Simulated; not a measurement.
# PtNi3Hf2, r2SCAN: a self-consistent calculation at fixed positions

Program: an electronic-structure code (development build), plane waves with its own PAW datasets. The cell is a crystal's, with a point defect. It was generated, and needn't be a real material.

## Input

Lengths are in Å, energies in eV and positions fractional. Keys for the starting density, mixing and convergence are left out.

```yaml
crystal:
  lattice:
    - [-0.165915, 3.369839, 3.454893]
    - [3.709057, -0.271973, 3.560951]
    - [3.53959, 3.30643, -0.102507]
  atoms:
    - { symbol: Pt, position: [0.592834, 0.682735, 0.600984] }
    - { symbol: Ni, position: [0.1358, 0.627474, 0.609283] }
    - { symbol: Ni, position: [0.646583, 0.60056, 0.168874] }
    - { symbol: Ni, position: [0.5999, 0.124693, 0.609112] }
    - { symbol: Hf, position: [0.983923, 0.961142, 0.989996] }
    - { symbol: Hf, position: [0.247425, 0.276025, 0.237282] }
kpoints:
  mp_grid: { grid: [4, 4, 5], shift: [0.5, 0.0, 0.0] }
magnetization:
  spin_polarized: false
scf:
  occupations: { method: cold, width: 0.0244 }
  lower_state_search: "off"
hamiltonian:
  pseudopotentials: { kind: paw }
  xc: r2scan
basis:
  ecutwfc: 500
```

## Result

- Free energy: -61540.5949 eV per cell, -10256.7658 eV per atom (its zero depends on the PAW datasets)
- Energy extrapolated to zero smearing: -61540.5948 eV per cell
- Valence electrons: 124
- k-points at the start of the run: 40
- Spin: not polarised

Electrons near each atom are the smooth valence density's integral over a sphere (radii in Å: Pt 1.40, Ni 1.38, Hf 1.40). The spheres may overlap, only waves up to 11 Å⁻¹ are summed, and the values aren't ionic charges.

| Atom | Electrons |
|---|---|
| Pt 1 | 17.45 |
| Ni 2 | 17.98 |
| Ni 3 | 18.12 |
| Ni 4 | 17.93 |
| Hf 5 | 23.97 |
| Hf 6 | 23.92 |

Long-wave Fourier components of the smooth valence density, as its integral over the cell times exp(-iG·r), in electrons:

| h k l | d, Å | Re | Im |
|---|---|---|---|
| 0 1 0 | 4.341 | -1.25 | 6.63 |
| 1 0 0 | 4.165 | -2.28 | -1.25 |
| 0 0 1 | 4.079 | -5.14 | -5.02 |
| 1 1 1 | 3.917 | -2.02 | 5.65 |
| 0 1 1 | 3.695 | -2.03 | 9.83 |
| 1 1 0 | 3.554 | -3.81 | 11.5 |
| 1 0 1 | 3.458 | 13.2 | 3.60 |
| 1 -1 0 | 2.651 | 26.1 | 0.69 |
| 1 0 -1 | 2.566 | 27.7 | 1.17 |
| 1 2 1 | 2.557 | 31.5 | 4.63 |
| 0 1 -1 | 2.556 | 26.6 | -10.8 |
| 1 1 2 | 2.415 | 32.2 | 17.4 |
| 2 1 1 | 2.408 | 29.1 | 5.62 |
| 0 2 1 | 2.279 | 29.9 | 31.7 |

This state isn't known to be the ground state.
